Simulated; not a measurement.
# Ge2Te2Zr2, r2SCAN: a self-consistent calculation at fixed positions

Program: an electronic-structure code (development build), plane waves with its own PAW datasets. The cell matches entry 1527645 of the Crystallography Open Database, at 0.992 times its volume per atom.

## Input

Lengths are in Å, energies in eV and positions fractional. Keys for the starting density, mixing and convergence are left out.

```yaml
crystal:
  lattice:
    - [3.856113, 0.0, 0.0]
    - [0.0, 3.856113, 0.0]
    - [0.0, 0.0, 8.577008]
  atoms:
    - { symbol: Ge, position: [0.0, 0.0, 0.0] }
    - { symbol: Ge, position: [0.5, 0.5, 0.0] }
    - { symbol: Te, position: [0.0, 0.5, 0.628] }
    - { symbol: Te, position: [0.5, 0.0, 0.372] }
    - { symbol: Zr, position: [0.0, 0.5, 0.249] }
    - { symbol: Zr, position: [0.5, 0.0, 0.751] }
kpoints:
  mp_grid: { grid: [5, 5, 2], shift: [0.5, 0.5, 0.5] }
magnetization:
  spin_polarized: false
scf:
  occupations: { method: fermi_dirac }
  lower_state_search: "off"
hamiltonian:
  pseudopotentials: { kind: paw }
  xc: r2scan
basis:
  ecutwfc: 500
```

## Result

- Free energy: -30990.6953 eV per cell, -5165.1159 eV per atom (its zero depends on the PAW datasets)
- Energy extrapolated to zero smearing: -30990.6659 eV per cell
- Valence electrons: 84
- k-points at the start of the run: 6
- Spin: not polarised

Electrons near each atom are the smooth valence density's integral over a sphere (radii in Å: Ge 1.40, Te 1.40, Zr 1.40). The spheres may overlap, only waves up to 11 Å⁻¹ are summed, and the values aren't ionic charges.

| Atom | Electrons |
|---|---|
| Ge 1 | 13.09 |
| Ge 2 | 13.09 |
| Te 3 | 14.34 |
| Te 4 | 14.34 |
| Zr 5 | 10.03 |
| Zr 6 | 10.03 |

Long-wave Fourier components of the smooth valence density, as its integral over the cell times exp(-iG·r), in electrons:

| h k l | d, Å | Re | Im |
|---|---|---|---|
| 0 0 1 | 8.577 | 6.11 | 0.00 |
| 0 0 2 | 4.288 | 5.64 | 0.00 |
| 0 1 1 | 3.517 | 0.00 | -1.47 |
| 0 1 -1 | 3.517 | 0.00 | 1.47 |
| 1 0 1 | 3.517 | 0.00 | 1.47 |
| 1 0 -1 | 3.517 | 0.00 | -1.47 |
| 0 1 2 | 2.867 | 0.00 | 18.3 |
| 0 1 -2 | 2.867 | 0.00 | -18.3 |
| 1 0 2 | 2.867 | 0.00 | -18.3 |
| 1 0 -2 | 2.867 | 0.00 | 18.3 |
| 0 0 3 | 2.859 | 31.8 | 0.00 |
| 1 1 0 | 2.727 | -9.32 | 0.00 |
| 1 -1 0 | 2.727 | -9.32 | 0.00 |
| 1 1 1 | 2.599 | 29.1 | 0.00 |

This state isn't known to be the ground state.
